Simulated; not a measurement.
# Ag4O8Fe4Se, r2SCAN: a self-consistent calculation at fixed positions

Program: an electronic-structure code (development build), plane waves with its own PAW datasets. The cell is a crystal's, with a point defect. It was generated, and needn't be a real material.

## Input

Lengths are in Å, energies in eV and positions fractional. Keys for the starting density, mixing and convergence are left out.

```yaml
crystal:
  lattice:
    - [6.447238, -0.03747, -0.016037]
    - [-3.256069, 5.75609, -0.029707]
    - [-1.633567, 0.921179, 6.473068]
  atoms:
    - { symbol: Ag, position: [0.988822, 0.017333, 0.977989], spin: 0.0 }
    - { symbol: Ag, position: [0.996548, 0.513217, 0.988201], spin: 0.0 }
    - { symbol: Ag, position: [0.518165, 0.017217, 0.994267], spin: 0.0 }
    - { symbol: Ag, position: [0.503786, 0.499858, 0.988379], spin: 0.0 }
    - { symbol: O, position: [0.056952, 0.439721, 0.339652], spin: 0.0 }
    - { symbol: O, position: [0.069962, 0.961932, 0.344707], spin: 0.0 }
    - { symbol: O, position: [0.559839, 0.443414, 0.329399], spin: 0.0 }
    - { symbol: O, position: [0.527059, 0.925608, 0.320566], spin: 0.0 }
    - { symbol: O, position: [0.469771, 0.058714, 0.662752], spin: 0.0 }
    - { symbol: O, position: [0.453209, 0.55286, 0.692074], spin: 0.0 }
    - { symbol: O, position: [0.919736, 0.017132, 0.665098], spin: 0.0 }
    - { symbol: O, position: [0.949727, 0.554088, 0.675043], spin: 0.0 }
    - { symbol: Fe, position: [0.251341, 0.256504, 0.500943], spin: 4.0 }
    - { symbol: Fe, position: [0.256669, 0.766501, 0.502091], spin: 4.0 }
    - { symbol: Fe, position: [0.757225, 0.247695, 0.491176], spin: 4.0 }
    - { symbol: Fe, position: [0.740658, 0.728453, 0.512668], spin: 4.0 }
    - { symbol: Se, position: [0.32328, 0.063107, 0.269891], spin: 0.0 }
kpoints:
  mp_grid: { grid: [3, 3, 3], shift: [0.5, 0.5, 0.5] }
magnetization:
  spin_polarized: true
scf:
  occupations: { method: fermi_dirac }
hamiltonian:
  pseudopotentials: { kind: paw }
  xc: r2scan
basis:
  ecutwfc: 500
```

## Result

- Free energy: -58373.0951 eV per cell, -3433.7115 eV per atom (its zero depends on the PAW datasets)
- Energy extrapolated to zero smearing: -58373.0274 eV per cell
- Valence electrons: 204
- k-points at the start of the run: 14
- Spin: collinear

Electrons near each atom are the smooth valence density's integral over a sphere (radii in Å: Ag 1.40, O 0.95, Fe 1.40, Se 1.40). The spheres may overlap, only waves up to 11 Å⁻¹ are summed, and the values aren't ionic charges. The spin moments are the program's own, from other spheres that don't overlap.

| Atom | Electrons | Spin moment, μB |
|---|---|---|
| Ag 1 | 18.10 | 0.00 |
| Ag 2 | 18.02 | 0.01 |
| Ag 3 | 18.08 | 0.00 |
| Ag 4 | 18.21 | 0.01 |
| O 5 | 5.61 | 0.05 |
| O 6 | 5.98 | 0.02 |
| O 7 | 5.64 | 0.07 |
| O 8 | 5.74 | -0.03 |
| O 9 | 5.64 | 0.06 |
| O 10 | 5.66 | 0.24 |
| O 11 | 5.65 | 0.10 |
| O 12 | 5.63 | 0.11 |
| Fe 13 | 15.20 | 3.60 |
| Fe 14 | 15.64 | 3.32 |
| Fe 15 | 15.18 | -3.71 |
| Fe 16 | 15.10 | 3.75 |
| Se 17 | 16.91 | -0.03 |

Long-wave Fourier components of the smooth valence density, as its integral over the cell times exp(-iG·r), in electrons:

| h k l | d, Å | Re | Im |
|---|---|---|---|
| 0 0 1 | 6.475 | -13.2 | -7.43 |
| 0 1 0 | 5.686 | 11.9 | -6.95 |
| 1 0 0 | 5.527 | -8.07 | -8.28 |
| 1 -1 0 | 5.427 | -1.36 | -13.5 |
| 1 -1 -1 | 4.878 | 13.7 | -0.97 |
| 0 1 1 | 4.586 | -9.96 | -13.2 |
| 1 0 -1 | 4.563 | 15.0 | -2.34 |
| 0 1 -1 | 4.016 | 5.62 | 10.3 |
| 1 0 1 | 3.918 | -12.9 | 12.0 |
| 1 -1 1 | 3.686 | -12.1 | 7.58 |
| 1 1 0 | 3.273 | -8.28 | -8.16 |
| 0 0 2 | 3.237 | 68.1 | 11.1 |
| 1 -2 0 | 3.210 | -1.93 | -5.36 |
| 1 -1 -2 | 3.198 | -2.28 | 9.68 |

This state isn't known to be the ground state.
